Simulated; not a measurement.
# Ag2Yb2, PBE: a self-consistent calculation at fixed positions

Program: an electronic-structure code (development build), plane waves with its own PAW datasets. The cell matches entry 2310067 of the Crystallography Open Database, at 1.004 times its volume per atom.

## Input

Lengths are in Å, energies in eV and positions fractional. Keys for the starting density, mixing and convergence are left out.

```yaml
crystal:
  lattice:
    - [3.68368827, 3.68368827, 0.0]
    - [3.68368827, -3.68368827, 0.0]
    - [0.0, 0.0, 3.68368827]
  atoms:
    - { symbol: Ag, position: [0.0, 0.0, 0.0] }
    - { symbol: Ag, position: [0.5, 0.5, 0.0] }
    - { symbol: Yb, position: [0.0, 0.5, 0.5] }
    - { symbol: Yb, position: [0.5, 0.0, 0.5] }
kpoints:
  mp_grid: { grid: [4, 4, 5], shift: [0.5, 0.5, 0.5] }
magnetization:
  spin_polarized: true
scf:
  occupations: { method: fermi_dirac, width: 0.0849 }
hamiltonian:
  pseudopotentials: { kind: paw }
  xc: pbe
basis:
  ecutwfc: 420
```

## Result

- Free energy: -42772.5522 eV per cell, -10693.1380 eV per atom (its zero depends on the PAW datasets)
- Energy extrapolated to zero smearing: -42772.4667 eV per cell
- Valence electrons: 86
- k-points at the start of the run: 9
- Spin: collinear, with every site's spin moment under 0.01 μB

Electrons near each atom are the smooth valence density's integral over a sphere (radii in Å: Ag 1.40, Yb 1.40). The spheres may overlap, only waves up to 11 Å⁻¹ are summed, and the values aren't ionic charges.

| Atom | Electrons |
|---|---|
| Ag 1 | 18.06 |
| Ag 2 | 18.06 |
| Yb 3 | 22.00 |
| Yb 4 | 22.00 |

Long-wave Fourier components of the smooth valence density, as its integral over the cell times exp(-iG·r), in electrons:

| h k l | d, Å | Re | Im |
|---|---|---|---|
| 0 0 1 | 3.684 | -7.75 | 0.00 |
| 1 1 0 | 3.684 | -7.75 | 0.00 |
| 1 -1 0 | 3.684 | -7.75 | 0.00 |
| 2 0 0 | 2.605 | 52.5 | 0.00 |
| 0 2 0 | 2.605 | 52.5 | 0.00 |
| 1 1 1 | 2.605 | 52.5 | 0.00 |
| 1 1 -1 | 2.605 | 52.5 | 0.00 |
| 1 -1 1 | 2.605 | 52.5 | 0.00 |
| 1 -1 -1 | 2.605 | 52.5 | 0.00 |
| 0 2 1 | 2.127 | -7.57 | 0.00 |
| 0 2 -1 | 2.127 | -7.57 | 0.00 |
| 2 0 1 | 2.127 | -7.57 | 0.00 |
| 2 0 -1 | 2.127 | -7.57 | 0.00 |
| 0 0 2 | 1.842 | 36.5 | 0.00 |

This state isn't known to be the ground state.
